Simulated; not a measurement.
# Er2H2, r2SCAN: a self-consistent calculation at fixed positions

Program: an electronic-structure code (development build), plane waves with its own PAW datasets. The cell is a known structure type with other elements put in, at an estimated volume. It was generated, and needn't be a real material.

## Input

Lengths are in Å, energies in eV and positions fractional. Keys for the starting density, mixing and convergence are left out.

```yaml
crystal:
  lattice:
    - [0.0, 2.48591899, 2.48591899]
    - [4.97183798, 0.0, 4.97183798]
    - [2.48591899, 2.48591899, 0.0]
  atoms:
    - { symbol: Er, position: [0.0, 0.0, 0.0] }
    - { symbol: Er, position: [0.0, 0.5, 0.0] }
    - { symbol: H, position: [0.5, 0.25, 0.5] }
    - { symbol: H, position: [0.5, 0.75, 0.5] }
kpoints:
  mp_grid: { grid: [6, 3, 6], shift: [0.0, 0.5, 0.0] }
magnetization:
  spin_polarized: true
scf:
  occupations: { method: fermi_dirac }
hamiltonian:
  pseudopotentials: { kind: paw }
  xc: r2scan
basis:
  ecutwfc: 500
```

## Result

- Free energy: -24232.7529 eV per cell, -6058.1882 eV per atom (its zero depends on the PAW datasets)
- Energy extrapolated to zero smearing: -24232.6915 eV per cell
- Valence electrons: 46
- k-points at the start of the run: 56 (the crystal's symmetry wasn't imposed)
- Spin: collinear
- Total spin moment of the cell: about 0.0 μB

Electrons near each atom are the smooth valence density's integral over a sphere (radii in Å: Er 1.40, H 0.66). The spheres may overlap, only waves up to 11 Å⁻¹ are summed, and the values aren't ionic charges. The spin moments are the program's own, from other spheres that don't overlap.

| Atom | Electrons | Spin moment, μB |
|---|---|---|
| Er 1 | 19.90 | 2.82 |
| Er 2 | 19.90 | -2.82 |
| H 3 | 0.63 | 0.00 |
| H 4 | 0.63 | 0.00 |

Long-wave Fourier components of the smooth valence density, as its integral over the cell times exp(-iG·r), in electrons:

| h k l | d, Å | Re | Im |
|---|---|---|---|
| 0 0 1 | 2.870 | 26.6 | 0.00 |
| 0 2 0 | 2.870 | 26.6 | 0.00 |
| 1 0 0 | 2.870 | 26.6 | 0.00 |
| 1 2 1 | 2.870 | 26.6 | 0.00 |
| 0 2 1 | 2.486 | 26.2 | 0.01 |
| 1 0 1 | 2.486 | 26.2 | 0.00 |
| 1 2 0 | 2.486 | 26.2 | -0.01 |
| 1 4 1 | 1.758 | 18.0 | 0.00 |
| 2 2 1 | 1.758 | 18.0 | 0.01 |
| 0 2 -1 | 1.758 | 18.0 | 0.01 |
| 1 0 -1 | 1.758 | 18.0 | 0.01 |
| 1 2 2 | 1.758 | 18.0 | -0.01 |
| 1 -2 0 | 1.758 | 18.0 | 0.01 |
| 1 4 2 | 1.499 | 12.7 | 0.00 |

This state isn't known to be the ground state. An open f shell has many self-consistent states, and a run often ends in a higher one.
